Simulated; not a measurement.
# BrGe, r2SCAN with spin-orbit coupling: a self-consistent calculation at fixed positions

Program: an electronic-structure code (development build), plane waves with its own PAW datasets. The cell is a known structure type with other elements put in, then strained and with its atoms displaced. It was generated, and needn't be a real material.

## Input

Lengths are in Å, energies in eV and positions fractional. Keys for the starting density, mixing and convergence are left out.

```yaml
crystal:
  lattice:
    - [0.014868, 3.919496, -0.018504]
    - [4.050722, 0.014868, 0.146128]
    - [1.918095, 1.981706, -3.090566]
  atoms:
    - { symbol: Br, position: [0.452148, 0.469185, 0.112685] }
    - { symbol: Ge, position: [0.026005, 0.023484, 0.977233] }
kpoints:
  mp_grid: { grid: [5, 5, 6], shift: [0.5, 0.5, 0.5] }
magnetization:
  noncollinear: true
  spin_orbit: true
scf:
  occupations: { method: fermi_dirac, width: 0.0604 }
hamiltonian:
  pseudopotentials: { kind: paw_fr }
  xc: r2scan
basis:
  ecutwfc: 500
```

## Result

- Free energy: -7088.6108 eV per cell, -3544.3054 eV per atom (its zero depends on the PAW datasets)
- Energy extrapolated to zero smearing: -7088.6028 eV per cell
- Valence electrons: 21
- k-points at the start of the run: 75
- Spin: spinor wavefunctions, with every site's spin moment under 0.01 μB

Electrons near each atom are the smooth valence density's integral over a sphere (radii in Å: Br 1.40, Ge 1.40). The spheres may overlap, only waves up to 11 Å⁻¹ are summed, and the values aren't ionic charges.

| Atom | Electrons |
|---|---|
| Br 1 | 6.05 |
| Ge 2 | 12.51 |

Long-wave Fourier components of the smooth valence density, as its integral over the cell times exp(-iG·r), in electrons:

| h k l | d, Å | Re | Im |
|---|---|---|---|
| 0 1 0 | 3.520 | 6.76 | -2.20 |
| 1 0 1 | 3.342 | 7.04 | 1.11 |
| 1 0 0 | 3.313 | 6.77 | -2.61 |
| 0 1 1 | 3.295 | 7.19 | 1.56 |
| 0 0 1 | 3.148 | 12.1 | -0.63 |
| 1 1 1 | 2.825 | 11.6 | -2.08 |
| 1 -1 0 | 2.803 | 11.7 | 0.13 |
| 1 -1 1 | 2.155 | 8.62 | 0.34 |
| 1 1 0 | 2.150 | 8.33 | -1.83 |
| 1 1 2 | 2.058 | 8.00 | -0.90 |
| 1 -1 -1 | 2.036 | 7.88 | -0.55 |
| 0 2 1 | 2.021 | 8.06 | -1.38 |
| 2 0 1 | 1.960 | 7.73 | -1.38 |
| 0 1 -1 | 1.920 | 6.41 | -2.48 |

This state isn't known to be the ground state.
